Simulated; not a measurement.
# Ru2Bi2, PBE: a self-consistent calculation at fixed positions

Program: an electronic-structure code (development build), plane waves with its own PAW datasets. The cell is a known structure type with other elements put in, at an estimated volume. It was generated, and needn't be a real material.

## Input

Lengths are in Å, energies in eV and positions fractional. Keys for the starting density, mixing and convergence are left out.

```yaml
crystal:
  lattice:
    - [4.148208, 0.0, 0.0]
    - [-2.074104, 3.592455, 0.0]
    - [0.0, 0.0, 5.737982]
  atoms:
    - { symbol: Ru, position: [0.0, 0.0, 0.0] }
    - { symbol: Ru, position: [0.0, 0.0, 0.5] }
    - { symbol: Bi, position: [0.33333, 0.66667, 0.25] }
    - { symbol: Bi, position: [0.66666, 0.33333, 0.75] }
kpoints:
  mp_grid: { grid: [5, 5, 3], shift: [0.0, 0.0, 0.0] }
magnetization:
  spin_polarized: false
scf:
  occupations: { method: fermi_dirac }
  lower_state_search: "off"
hamiltonian:
  pseudopotentials: { kind: paw }
  xc: pbe
basis:
  ecutwfc: 420
```

## Result

- Free energy: -36549.0697 eV per cell, -9137.2674 eV per atom (its zero depends on the PAW datasets)
- Energy extrapolated to zero smearing: -36548.9870 eV per cell
- Valence electrons: 62
- k-points at the start of the run: 10
- Spin: not polarised

Electrons near each atom are the smooth valence density's integral over a sphere (radii in Å: Ru 1.40, Bi 1.40). The spheres may overlap, only waves up to 11 Å⁻¹ are summed, and the values aren't ionic charges.

| Atom | Electrons |
|---|---|
| Ru 1 | 15.17 |
| Ru 2 | 15.17 |
| Bi 3 | 12.97 |
| Bi 4 | 12.97 |

Long-wave Fourier components of the smooth valence density, as its integral over the cell times exp(-iG·r), in electrons:

| h k l | d, Å | Re | Im |
|---|---|---|---|
| 0 1 0 | 3.592 | 13.0 | 0.00 |
| 1 0 0 | 3.592 | 13.0 | 0.00 |
| 1 -1 0 | 3.592 | 13.0 | 0.00 |
| 0 1 1 | 3.045 | 13.8 | 0.00 |
| 0 1 -1 | 3.045 | -13.8 | 0.00 |
| 1 0 1 | 3.045 | -13.8 | 0.00 |
| 1 0 -1 | 3.045 | 13.8 | 0.00 |
| 1 -1 1 | 3.045 | 13.8 | 0.00 |
| 1 -1 -1 | 3.045 | -13.8 | 0.00 |
| 0 0 2 | 2.869 | 3.58 | 0.00 |
| 0 1 2 | 2.242 | 19.2 | 0.00 |
| 0 1 -2 | 2.242 | 19.2 | 0.00 |
| 1 0 2 | 2.242 | 19.2 | 0.00 |
| 1 0 -2 | 2.242 | 19.2 | 0.00 |

This state isn't known to be the ground state.
